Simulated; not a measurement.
# Ru4Ga12B, PBE: a self-consistent calculation at fixed positions

Program: an electronic-structure code (development build), plane waves with its own PAW datasets. The cell is a crystal's, with a point defect. It was generated, and needn't be a real material.

## Input

Lengths are in Å, energies in eV and positions fractional. Keys for the starting density, mixing and convergence are left out.

```yaml
crystal:
  lattice:
    - [6.630474, -0.071995, -0.03362]
    - [-0.071995, 6.558565, -0.148437]
    - [-0.034832, -0.153787, 6.831902]
  atoms:
    - { symbol: Ru, position: [0.339628, 0.342485, 0.026495] }
    - { symbol: Ru, position: [0.158648, 0.846112, 0.493697] }
    - { symbol: Ru, position: [0.66533, 0.639588, 0.003742] }
    - { symbol: Ru, position: [0.838517, 0.17272, 0.517499] }
    - { symbol: Ga, position: [0.009981, 0.492075, 0.992481] }
    - { symbol: Ga, position: [0.995882, 0.510046, 0.495557] }
    - { symbol: Ga, position: [0.502231, 0.015171, 0.501759] }
    - { symbol: Ga, position: [0.509222, 0.994436, 0.986403] }
    - { symbol: Ga, position: [0.14965, 0.143571, 0.274881] }
    - { symbol: Ga, position: [0.346201, 0.667721, 0.769002] }
    - { symbol: Ga, position: [0.835684, 0.834221, 0.258015] }
    - { symbol: Ga, position: [0.663306, 0.343099, 0.747759] }
    - { symbol: Ga, position: [0.6412, 0.360675, 0.229929] }
    - { symbol: Ga, position: [0.833184, 0.877629, 0.726403] }
    - { symbol: Ga, position: [0.330343, 0.645546, 0.233042] }
    - { symbol: Ga, position: [0.141357, 0.164083, 0.737421] }
    - { symbol: B, position: [0.616399, 0.593867, 0.490642] }
kpoints:
  mp_grid: { grid: [3, 3, 3], shift: [0.0, 0.0, 0.0] }
magnetization:
  spin_polarized: false
scf:
  occupations: { method: fermi_dirac }
  lower_state_search: "off"
hamiltonian:
  pseudopotentials: { kind: paw }
  xc: pbe
basis:
  ecutwfc: 420
```

## Result

- Free energy: -69068.2251 eV per cell, -4062.8368 eV per atom (its zero depends on the PAW datasets)
- Energy extrapolated to zero smearing: -69068.1595 eV per cell
- Valence electrons: 223
- k-points at the start of the run: 14
- Spin: not polarised

Electrons near each atom are the smooth valence density's integral over a sphere (radii in Å: Ru 1.40, Ga 1.40, B 1.15). The spheres may overlap, only waves up to 11 Å⁻¹ are summed, and the values aren't ionic charges.

| Atom | Electrons |
|---|---|
| Ru 1 | 15.41 |
| Ru 2 | 15.40 |
| Ru 3 | 15.39 |
| Ru 4 | 15.54 |
| Ga 5 | 12.04 |
| Ga 6 | 12.12 |
| Ga 7 | 12.04 |
| Ga 8 | 11.95 |
| Ga 9 | 12.04 |
| Ga 10 | 11.98 |
| Ga 11 | 12.10 |
| Ga 12 | 12.28 |
| Ga 13 | 12.25 |
| Ga 14 | 12.03 |
| Ga 15 | 12.20 |
| Ga 16 | 12.09 |
| B 17 | 2.32 |

Long-wave Fourier components of the smooth valence density, as its integral over the cell times exp(-iG·r), in electrons:

| h k l | d, Å | Re | Im |
|---|---|---|---|
| 0 0 1 | 6.826 | -3.87 | -0.47 |
| 1 0 0 | 6.629 | -1.10 | 3.34 |
| 0 1 0 | 6.552 | -3.65 | -1.27 |
| 0 1 -1 | 4.838 | -35.3 | -5.55 |
| 1 0 -1 | 4.782 | -25.5 | -4.29 |
| 1 0 1 | 4.730 | -35.3 | -0.98 |
| 1 -1 0 | 4.713 | 0.15 | 0.71 |
| 0 1 1 | 4.624 | -28.8 | 6.60 |
| 1 1 0 | 4.609 | 1.87 | -2.24 |
| 1 -1 1 | 3.924 | 19.7 | -3.71 |
| 1 1 -1 | 3.892 | -31.4 | -0.63 |
| 1 -1 -1 | 3.834 | 33.2 | 10.9 |
| 1 1 1 | 3.752 | -24.4 | 3.97 |
| 0 0 2 | 3.413 | 6.72 | -5.38 |

This state isn't known to be the ground state.
